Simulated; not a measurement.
# Ge2Te2Zr, r2SCAN: a self-consistent calculation at fixed positions

Program: an electronic-structure code (development build), plane waves with its own PAW datasets. The cell is a crystal's, with a point defect. It was generated, and needn't be a real material.

## Input

Lengths are in Å, energies in eV and positions fractional. Keys for the starting density, mixing and convergence are left out.

```yaml
crystal:
  lattice:
    - [3.846407, 0.004778, 0.015791]
    - [0.004778, 3.900214, 0.008177]
    - [0.035124, 0.018189, 8.555713]
  atoms:
    - { symbol: Ge, position: [0.97919, 0.947718, 0.002587] }
    - { symbol: Ge, position: [0.500176, 0.46696, 0.994895] }
    - { symbol: Te, position: [0.996976, 0.475952, 0.628626] }
    - { symbol: Te, position: [0.502148, 0.029102, 0.381366] }
    - { symbol: Zr, position: [0.963847, 0.525238, 0.250795] }
kpoints:
  mp_grid: { grid: [5, 5, 2], shift: [0.5, 0.5, 0.5] }
magnetization:
  spin_polarized: false
scf:
  occupations: { method: fermi_dirac }
  lower_state_search: "off"
hamiltonian:
  pseudopotentials: { kind: paw }
  xc: r2scan
basis:
  ecutwfc: 500
```

## Result

- Free energy: -26790.8090 eV per cell, -5358.1618 eV per atom (its zero depends on the PAW datasets)
- Energy extrapolated to zero smearing: -26790.7396 eV per cell
- Valence electrons: 72
- k-points at the start of the run: 25
- Spin: not polarised

Electrons near each atom are the smooth valence density's integral over a sphere (radii in Å: Ge 1.40, Te 1.40, Zr 1.40). The spheres may overlap, only waves up to 11 Å⁻¹ are summed, and the values aren't ionic charges.

| Atom | Electrons |
|---|---|
| Ge 1 | 12.87 |
| Ge 2 | 12.83 |
| Te 3 | 13.92 |
| Te 4 | 14.18 |
| Zr 5 | 10.03 |

Long-wave Fourier components of the smooth valence density, as its integral over the cell times exp(-iG·r), in electrons:

| h k l | d, Å | Re | Im |
|---|---|---|---|
| 0 0 1 | 8.555 | 5.29 | -9.87 |
| 0 0 2 | 4.278 | 14.9 | 0.33 |
| 0 1 0 | 3.900 | -7.83 | -1.27 |
| 1 0 0 | 3.846 | 7.16 | 3.53 |
| 0 1 1 | 3.554 | 0.34 | -4.53 |
| 0 1 -1 | 3.543 | -1.84 | 12.1 |
| 1 0 1 | 3.519 | 1.93 | 8.72 |
| 1 0 -1 | 3.497 | -1.20 | -6.43 |
| 0 1 2 | 2.888 | 6.84 | 17.0 |
| 0 1 -2 | 2.876 | 5.67 | -16.6 |
| 1 0 2 | 2.872 | -6.44 | -18.9 |
| 0 0 3 | 2.852 | 30.9 | 4.71 |
| 1 0 -2 | 2.849 | -6.53 | 18.7 |
| 1 1 0 | 2.742 | -5.00 | 5.81 |

This state isn't known to be the ground state.
